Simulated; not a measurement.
# B2Co3Hf, PBEsol: a self-consistent calculation at fixed positions

Program: an electronic-structure code (development build), plane waves with its own PAW datasets. The cell is strained, with displaced atoms. It was generated, and needn't be a real material.

## Input

Lengths are in Å, energies in eV and positions fractional. Keys for the starting density, mixing and convergence are left out.

```yaml
crystal:
  lattice:
    - [2.555084, 4.215707, 0.002075]
    - [-2.458204, 4.159773, 0.018036]
    - [-0.010012, 0.007283, 3.088418]
  atoms:
    - { symbol: B, position: [0.34158, 0.328953, 0.993358] }
    - { symbol: B, position: [0.681131, 0.660225, 0.023198] }
    - { symbol: Co, position: [0.494413, 0.499355, 0.489598] }
    - { symbol: Co, position: [0.49858, 0.991336, 0.491268] }
    - { symbol: Co, position: [0.997703, 0.494747, 0.499526] }
    - { symbol: Hf, position: [0.995764, 0.994444, 0.988799] }
kpoints:
  mp_grid: { grid: [4, 4, 6], shift: [0.0, 0.0, 0.0] }
magnetization:
  spin_polarized: false
scf:
  occupations: { method: fermi_dirac, width: 0.1299 }
  lower_state_search: "off"
hamiltonian:
  pseudopotentials: { kind: paw }
  xc: pbesol
basis:
  ecutwfc: 420
```

## Result

- Free energy: -31185.8602 eV per cell, -5197.6434 eV per atom (its zero depends on the PAW datasets)
- Energy extrapolated to zero smearing: -31185.7734 eV per cell
- Valence electrons: 83
- k-points at the start of the run: 52
- Spin: not polarised

Electrons near each atom are the smooth valence density's integral over a sphere (radii in Å: B 1.15, Co 1.39, Hf 1.40). The spheres may overlap, only waves up to 11 Å⁻¹ are summed, and the values aren't ionic charges.

| Atom | Electrons |
|---|---|
| B 1 | 2.98 |
| B 2 | 3.04 |
| Co 3 | 17.46 |
| Co 4 | 17.42 |
| Co 5 | 17.39 |
| Hf 6 | 23.84 |

Long-wave Fourier components of the smooth valence density, as its integral over the cell times exp(-iG·r), in electrons:

| h k l | d, Å | Re | Im |
|---|---|---|---|
| 1 0 0 | 4.344 | 4.42 | 0.28 |
| 0 1 0 | 4.258 | 4.25 | 0.92 |
| 1 1 0 | 4.187 | 4.22 | 0.32 |
| 0 0 1 | 3.088 | -17.9 | -0.51 |
| 1 0 -1 | 2.521 | 25.4 | -1.66 |
| 1 0 1 | 2.514 | 25.6 | 3.26 |
| 0 1 1 | 2.510 | 25.6 | 1.58 |
| 1 -1 0 | 2.506 | 5.66 | 0.74 |
| 1 1 1 | 2.491 | 25.0 | 2.81 |
| 0 1 -1 | 2.491 | 25.2 | -0.99 |
| 1 1 -1 | 2.480 | 25.4 | 0.74 |
| 2 1 0 | 2.462 | 5.44 | 0.36 |
| 1 2 0 | 2.415 | 5.29 | 0.49 |
| 2 0 0 | 2.172 | 43.1 | 2.01 |

This state isn't known to be the ground state.
